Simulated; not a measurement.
# Cd2Er4S8, PBE: a self-consistent calculation at fixed positions

Program: an electronic-structure code (development build), plane waves with its own PAW datasets. The cell is strained, with displaced atoms. It was generated, and needn't be a real material.

## Input

Lengths are in Å, energies in eV and positions fractional. Keys for the starting density, mixing and convergence are left out.

```yaml
crystal:
  lattice:
    - [0.032679, 5.735475, 5.704324]
    - [5.657033, 0.030204, 5.706799]
    - [5.664225, 5.74514, 0.023013]
  atoms:
    - { symbol: Cd, position: [0.098366, 0.117069, 0.15964] }
    - { symbol: Cd, position: [0.876515, 0.865688, 0.837922] }
    - { symbol: Er, position: [0.463525, 0.472364, 0.524104] }
    - { symbol: Er, position: [0.020379, 0.486583, 0.493562] }
    - { symbol: Er, position: [0.524565, 0.506595, 0.945034] }
    - { symbol: Er, position: [0.467703, 0.016317, 0.51774] }
    - { symbol: S, position: [0.254584, 0.270058, 0.244931] }
    - { symbol: S, position: [0.335647, 0.724453, 0.720433] }
    - { symbol: S, position: [0.271128, 0.267557, 0.721684] }
    - { symbol: S, position: [0.750817, 0.269508, 0.735465] }
    - { symbol: S, position: [0.758957, 0.260621, 0.266357] }
    - { symbol: S, position: [0.732906, 0.722678, 0.779571] }
    - { symbol: S, position: [0.307324, 0.657542, 0.282098] }
    - { symbol: S, position: [0.741647, 0.731461, 0.290085] }
kpoints:
  mp_grid: { grid: [3, 3, 3], shift: [0.5, 0.0, 0.0] }
magnetization:
  spin_polarized: false
scf:
  occupations: { method: fermi_dirac }
  lower_state_search: "off"
hamiltonian:
  pseudopotentials: { kind: paw }
  xc: pbe
basis:
  ecutwfc: 420
```

## Result

- Free energy: -72085.5035 eV per cell, -5148.9645 eV per atom (its zero depends on the PAW datasets)
- Energy extrapolated to zero smearing: -72084.3807 eV per cell
- Valence electrons: 176
- k-points at the start of the run: 14
- Spin: not polarised

Electrons near each atom are the smooth valence density's integral over a sphere (radii in Å: Cd 1.40, Er 1.40, S 1.32). The spheres may overlap, only waves up to 11 Å⁻¹ are summed, and the values aren't ionic charges.

| Atom | Electrons |
|---|---|
| Cd 1 | 18.71 |
| Cd 2 | 18.63 |
| Er 3 | 20.36 |
| Er 4 | 19.97 |
| Er 5 | 20.18 |
| Er 6 | 19.98 |
| S 7 | 5.33 |
| S 8 | 5.52 |
| S 9 | 5.56 |
| S 10 | 5.35 |
| S 11 | 5.39 |
| S 12 | 5.46 |
| S 13 | 5.46 |
| S 14 | 5.17 |

Long-wave Fourier components of the smooth valence density, as its integral over the cell times exp(-iG·r), in electrons:

| h k l | d, Å | Re | Im |
|---|---|---|---|
| 1 1 1 | 6.601 | 12.4 | -6.24 |
| 0 0 1 | 6.565 | -25.0 | 11.1 |
| 0 1 0 | 6.554 | -21.0 | -5.80 |
| 1 0 0 | 6.550 | -16.5 | -4.58 |
| 1 0 1 | 5.725 | -4.11 | 0.19 |
| 1 1 0 | 5.694 | 1.08 | 0.88 |
| 0 1 1 | 5.644 | -6.77 | 1.68 |
| 2 1 1 | 4.044 | -33.2 | -5.54 |
| 1 1 2 | 4.034 | -30.8 | 7.22 |
| 0 1 -1 | 4.030 | 32.3 | 12.5 |
| 1 2 1 | 4.018 | -32.5 | -0.62 |
| 1 -1 0 | 4.005 | 34.6 | 3.36 |
| 1 0 -1 | 4.000 | 31.0 | 27.1 |
| 2 1 2 | 3.458 | -40.7 | -11.8 |

This state isn't known to be the ground state.
